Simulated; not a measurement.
# Cr2O2Br2, PBE +U with spin-orbit coupling: a self-consistent calculation at fixed positions

Program: an electronic-structure code (development build), plane waves with its own PAW datasets. The cell matches entry 1534386 of the Crystallography Open Database, at 0.994 times its volume per atom.

## Input

Lengths are in Å, energies in eV and positions fractional. Keys for the starting density, mixing and convergence are left out.

```yaml
crystal:
  lattice:
    - [3.855664, 0.0, 0.0]
    - [0.0, 3.225863, 0.0]
    - [0.0, 0.0, 8.344125]
  atoms:
    - { symbol: Cr, position: [0.25, 0.25, 0.102], spin: 3, spin_axis: [0.0, 0.0, 1.0] }
    - { symbol: Cr, position: [0.75, 0.75, 0.898], spin: 3, spin_axis: [0.0, 0.0, 1.0] }
    - { symbol: O, position: [0.25, 0.75, 0.965] }
    - { symbol: O, position: [0.75, 0.25, 0.035] }
    - { symbol: Br, position: [0.25, 0.75, 0.32] }
    - { symbol: Br, position: [0.75, 0.25, 0.68] }
kpoints:
  mp_grid: { grid: [5, 6, 2], shift: [0.5, 0.5, 0.5] }
magnetization:
  noncollinear: true
  spin_orbit: true
scf:
  occupations: { method: fermi_dirac }
hamiltonian:
  pseudopotentials: { kind: paw_fr }
  xc: pbe
  hubbard:
    projectors: all-electron-ortho-atomic
    sites: [{ species: Cr, l: d, u_eff: 4.99 }]
basis:
  ecutwfc: 420
```

## Result

- Free energy: -13455.2701 eV per cell, -2242.5450 eV per atom (its zero depends on the PAW datasets)
- Energy extrapolated to zero smearing: -13455.2701 eV per cell
- Valence electrons: 54
- k-points at the start of the run: 9
- Spin: spinor wavefunctions
- Total spin moment of the cell: about (0.0, 0.0, 6.0) μB

Electrons near each atom are the smooth valence density's integral over a sphere (radii in Å: Cr 1.40, O 0.95, Br 1.40). The spheres may overlap, only waves up to 11 Å⁻¹ are summed, and the values aren't ionic charges. The spin moments are the program's own, under a smooth weight round each atom that overlaps its neighbours', so an atom can show some of a neighbour's spin and they needn't add up to the total.

| Atom | Electrons | Spin moment (x, y, z), μB |
|---|---|---|
| Cr 1 | 13.83 | 0.00, 0.00, 2.75 |
| Cr 2 | 13.83 | 0.00, 0.00, 2.75 |
| O 3 | 5.80 | 0.00, 0.00, 0.43 |
| O 4 | 5.80 | 0.00, 0.00, 0.43 |
| Br 5 | 6.21 | 0.00, 0.00, -0.01 |
| Br 6 | 6.21 | 0.00, 0.00, -0.01 |

Eigenvalues of the Hubbard occupation matrices (spin and orbital together):

- Cr 1 3d: 0.07 0.07 0.08 0.20 0.24 0.34 0.42 0.98 0.99 0.99
- Cr 2 3d: 0.07 0.07 0.08 0.20 0.24 0.34 0.42 0.98 0.99 0.99

Long-wave Fourier components of the smooth valence density, as its integral over the cell times exp(-iG·r), in electrons:

| h k l | d, Å | Re | Im |
|---|---|---|---|
| 0 0 1 | 8.344 | 26.9 | 0.00 |
| 0 0 2 | 4.172 | 9.88 | 0.00 |
| 1 0 1 | 3.500 | -16.5 | 0.00 |
| 1 0 -1 | 3.500 | 16.5 | 0.00 |
| 0 1 1 | 3.009 | -7.78 | 0.00 |
| 0 1 -1 | 3.009 | 7.78 | 0.00 |
| 1 0 2 | 2.832 | -9.62 | 0.00 |
| 1 0 -2 | 2.832 | 9.62 | 0.00 |
| 0 0 3 | 2.781 | 5.46 | 0.00 |
| 0 1 2 | 2.552 | -22.3 | 0.00 |
| 0 1 -2 | 2.552 | 22.3 | 0.00 |
| 1 1 0 | 2.474 | -4.74 | 0.00 |
| 1 -1 0 | 2.474 | 4.74 | 0.00 |
| 1 1 1 | 2.372 | -6.56 | 0.00 |

This state isn't known to be the ground state.
